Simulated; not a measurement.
# Mn2Si2Hg, a composed functional: a self-consistent calculation at fixed positions

Program: an electronic-structure code (development build), plane waves with its own PAW datasets. The cell is a known structure type with other elements put in, then strained and with its atoms displaced. It was generated, and needn't be a real material.

## Input

Lengths are in Å, energies in eV and positions fractional. Keys for the starting density, mixing and convergence are left out.

```yaml
crystal:
  lattice:
    - [-0.00038, 4.079776, -0.000364]
    - [4.079351, -0.00038, 5.3e-05]
    - [2.03942, 2.040144, -4.994433]
  atoms:
    - { symbol: Mn, position: [0.721116, 0.32344, 0.451101], spin: 4.5 }
    - { symbol: Mn, position: [0.22742, 0.699335, 0.484571], spin: 4.5 }
    - { symbol: Si, position: [0.402727, 0.322442, 0.263693] }
    - { symbol: Si, position: [0.581689, 0.599753, 0.765394] }
    - { symbol: Hg, position: [0.011163, 0.980882, 0.999281] }
kpoints:
  mp_grid: { grid: [5, 5, 4], shift: [0, 0, 0] }
magnetization:
  spin_polarized: true
scf:
  occupations: { method: fermi_dirac, width: 0.1428 }
hamiltonian:
  pseudopotentials: { kind: paw }
  xc:
    exchange: pbe
    correlation: pbe
    exx: { coeff: 0.157, omega: 0.307 }
basis:
  ecutwfc: 420
```

## Result

- Free energy: -22881.3462 eV per cell, -4576.2692 eV per atom (its zero depends on the PAW datasets)
- Energy extrapolated to zero smearing: -22881.2736 eV per cell
- Valence electrons: 58
- k-points at the start of the run: 51
- Spin: collinear
- Total spin moment of the cell: about 5.9 μB

Electrons near each atom are the smooth valence density's integral over a sphere (radii in Å: Mn 1.40, Si 1.40, Hg 1.40). The spheres may overlap, only waves up to 11 Å⁻¹ are summed, and the values aren't ionic charges. The spin moments are the program's own, from other spheres that don't overlap.

| Atom | Electrons | Spin moment, μB |
|---|---|---|
| Mn 1 | 14.86 | 2.66 |
| Mn 2 | 14.64 | 3.12 |
| Si 3 | 4.11 | -0.10 |
| Si 4 | 3.40 | -0.14 |
| Hg 5 | 18.54 | 0.00 |

Long-wave Fourier components of the smooth valence density, as its integral over the cell times exp(-iG·r), in electrons:

| h k l | d, Å | Re | Im |
|---|---|---|---|
| 0 0 1 | 4.994 | -8.60 | -5.12 |
| 1 0 1 | 3.777 | 15.5 | 0.20 |
| 1 0 0 | 3.777 | 11.1 | -1.24 |
| 0 1 0 | 3.777 | 3.35 | 1.79 |
| 0 1 1 | 3.776 | 18.4 | 2.34 |
| 1 -1 0 | 2.885 | -4.34 | -7.03 |
| 1 1 1 | 2.884 | -4.76 | -4.64 |
| 1 0 2 | 2.580 | 8.21 | -3.21 |
| 0 1 -1 | 2.579 | 20.4 | -0.82 |
| 0 1 2 | 2.579 | 8.38 | 0.35 |
| 1 0 -1 | 2.579 | 9.95 | -0.72 |
| 1 -1 1 | 2.498 | 24.3 | 4.89 |
| 1 -1 -1 | 2.498 | 28.0 | -1.43 |
| 1 1 2 | 2.498 | 26.0 | 9.13 |

This state isn't known to be the ground state.
